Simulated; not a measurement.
# In6Se6, PBE: a self-consistent calculation at fixed positions

Program: an electronic-structure code (development build), plane waves with its own PAW datasets. The cell is a known structure type with other elements put in, at an estimated volume. It was generated, and needn't be a real material.

## Input

Lengths are in Å, energies in eV and positions fractional. Keys for the starting density, mixing and convergence are left out.

```yaml
crystal:
  lattice:
    - [4.350427, 0.0, 0.0]
    - [2.175214, -3.796652, 0.0]
    - [0.0, 0.0, -18.757822]
  atoms:
    - { symbol: In, position: [0.3623, 0.2754, 0.25] }
    - { symbol: In, position: [0.6377, 0.7246, 0.75] }
    - { symbol: In, position: [0.3372, 0.3256, 0.893] }
    - { symbol: In, position: [0.6628, 0.6744, 0.393] }
    - { symbol: In, position: [0.6628, 0.6744, 0.107] }
    - { symbol: In, position: [0.3372, 0.3256, 0.607] }
    - { symbol: Se, position: [0.3068, 0.3864, 0.75] }
    - { symbol: Se, position: [0.6932, 0.6136, 0.25] }
    - { symbol: Se, position: [0.0008, 0.9984, 0.9373] }
    - { symbol: Se, position: [0.9992, 0.0016, 0.4373] }
    - { symbol: Se, position: [0.9992, 0.0016, 0.0627] }
    - { symbol: Se, position: [0.0008, 0.9984, 0.5627] }
kpoints:
  mp_grid: { grid: [5, 5, 1], shift: [0.0, 0.5, 0.0] }
magnetization:
  spin_polarized: false
scf:
  occupations: { method: fermi_dirac }
  lower_state_search: "off"
hamiltonian:
  pseudopotentials: { kind: paw }
  xc: pbe
basis:
  ecutwfc: 420
```

## Result

- Free energy: -66397.9550 eV per cell, -5533.1629 eV per atom (its zero depends on the PAW datasets)
- Energy extrapolated to zero smearing: -66397.8412 eV per cell
- Valence electrons: 174
- k-points at the start of the run: 9
- Spin: not polarised

Electrons near each atom are the smooth valence density's integral over a sphere (radii in Å: In 1.40, Se 1.40). The spheres may overlap, only waves up to 11 Å⁻¹ are summed, and the values aren't ionic charges.

| Atom | Electrons |
|---|---|
| In 1 | 11.63 |
| In 2 | 11.63 |
| In 3 | 11.52 |
| In 4 | 11.52 |
| In 5 | 11.52 |
| In 6 | 11.52 |
| Se 7 | 15.29 |
| Se 8 | 15.29 |
| Se 9 | 15.16 |
| Se 10 | 15.16 |
| Se 11 | 15.16 |
| Se 12 | 15.16 |

Long-wave Fourier components of the smooth valence density, as its integral over the cell times exp(-iG·r), in electrons:

| h k l | d, Å | Re | Im |
|---|---|---|---|
| 0 0 2 | 9.379 | -0.91 | 0.00 |
| 0 0 4 | 4.689 | 10.3 | 0.00 |
| 0 1 0 | 3.797 | 11.5 | 0.00 |
| 1 1 0 | 3.775 | 10.4 | 0.00 |
| 1 0 0 | 3.775 | 10.4 | 0.00 |
| 0 1 1 | 3.721 | 18.0 | 0.00 |
| 0 1 -1 | 3.721 | -18.0 | 0.00 |
| 1 1 1 | 3.701 | -28.3 | 0.00 |
| 1 1 -1 | 3.701 | 28.3 | 0.00 |
| 1 0 1 | 3.701 | 28.3 | 0.00 |
| 1 0 -1 | 3.701 | -28.3 | 0.00 |
| 0 1 2 | 3.519 | 50.8 | 0.00 |
| 0 1 -2 | 3.519 | 50.8 | 0.00 |
| 1 1 2 | 3.502 | 48.9 | 0.00 |

This state isn't known to be the ground state.
